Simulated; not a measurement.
# Sr2H2I2, PBE: a self-consistent calculation at fixed positions

Program: an electronic-structure code (development build), plane waves with its own PAW datasets. The cell is strained, with displaced atoms. It was generated, and needn't be a real material.

## Input

Lengths are in Å, energies in eV and positions fractional. Keys for the starting density, mixing and convergence are left out.

```yaml
crystal:
  lattice:
    - [4.505338, -0.021026, 0.012673]
    - [-0.021026, 4.546304, 0.04197]
    - [0.024499, 0.081137, 8.68294]
  atoms:
    - { symbol: Sr, position: [0.007639, 0.473539, 0.165473] }
    - { symbol: Sr, position: [0.5022, 0.048449, 0.845347] }
    - { symbol: H, position: [0.916147, 0.984718, 0.996983] }
    - { symbol: H, position: [0.476732, 0.430397, 0.990084] }
    - { symbol: I, position: [0.947628, 0.534476, 0.673112] }
    - { symbol: I, position: [0.501003, 0.973365, 0.275068] }
kpoints:
  mp_grid: { grid: [4, 4, 2], shift: [0.5, 0.0, 0.0] }
magnetization:
  spin_polarized: false
scf:
  occupations: { method: fermi_dirac }
  lower_state_search: "off"
hamiltonian:
  pseudopotentials: { kind: paw }
  xc: pbe
basis:
  ecutwfc: 420
```

## Result

- Free energy: -22152.3677 eV per cell, -3692.0613 eV per atom (its zero depends on the PAW datasets)
- Energy extrapolated to zero smearing: -22152.3677 eV per cell
- Valence electrons: 56
- k-points at the start of the run: 16
- Spin: not polarised

Electrons near each atom are the smooth valence density's integral over a sphere (radii in Å: Sr 1.40, H 0.66, I 1.40). The spheres may overlap, only waves up to 11 Å⁻¹ are summed, and the values aren't ionic charges.

| Atom | Electrons |
|---|---|
| Sr 1 | 7.96 |
| Sr 2 | 8.01 |
| H 3 | 0.63 |
| H 4 | 0.65 |
| I 5 | 15.13 |
| I 6 | 15.16 |

Long-wave Fourier components of the smooth valence density, as its integral over the cell times exp(-iG·r), in electrons:

| h k l | d, Å | Re | Im |
|---|---|---|---|
| 0 0 1 | 8.682 | 1.61 | -1.80 |
| 0 1 0 | 4.546 | 0.00 | 1.66 |
| 1 0 0 | 4.505 | -0.86 | 4.52 |
| 0 0 2 | 4.341 | -23.2 | -6.16 |
| 0 1 1 | 4.058 | 4.44 | -16.7 |
| 1 0 1 | 4.008 | -7.86 | 10.9 |
| 0 1 -1 | 3.997 | 3.71 | 9.63 |
| 1 0 -1 | 3.989 | -0.15 | -14.2 |
| 1 -1 0 | 3.215 | -27.7 | -3.97 |
| 1 1 0 | 3.185 | -29.2 | -0.98 |
| 0 1 2 | 3.169 | -1.30 | 18.0 |
| 1 0 2 | 3.135 | 6.15 | -21.9 |
| 1 0 -2 | 3.117 | 1.14 | 18.6 |
| 0 1 -2 | 3.111 | -5.27 | -22.3 |

This state isn't known to be the ground state.
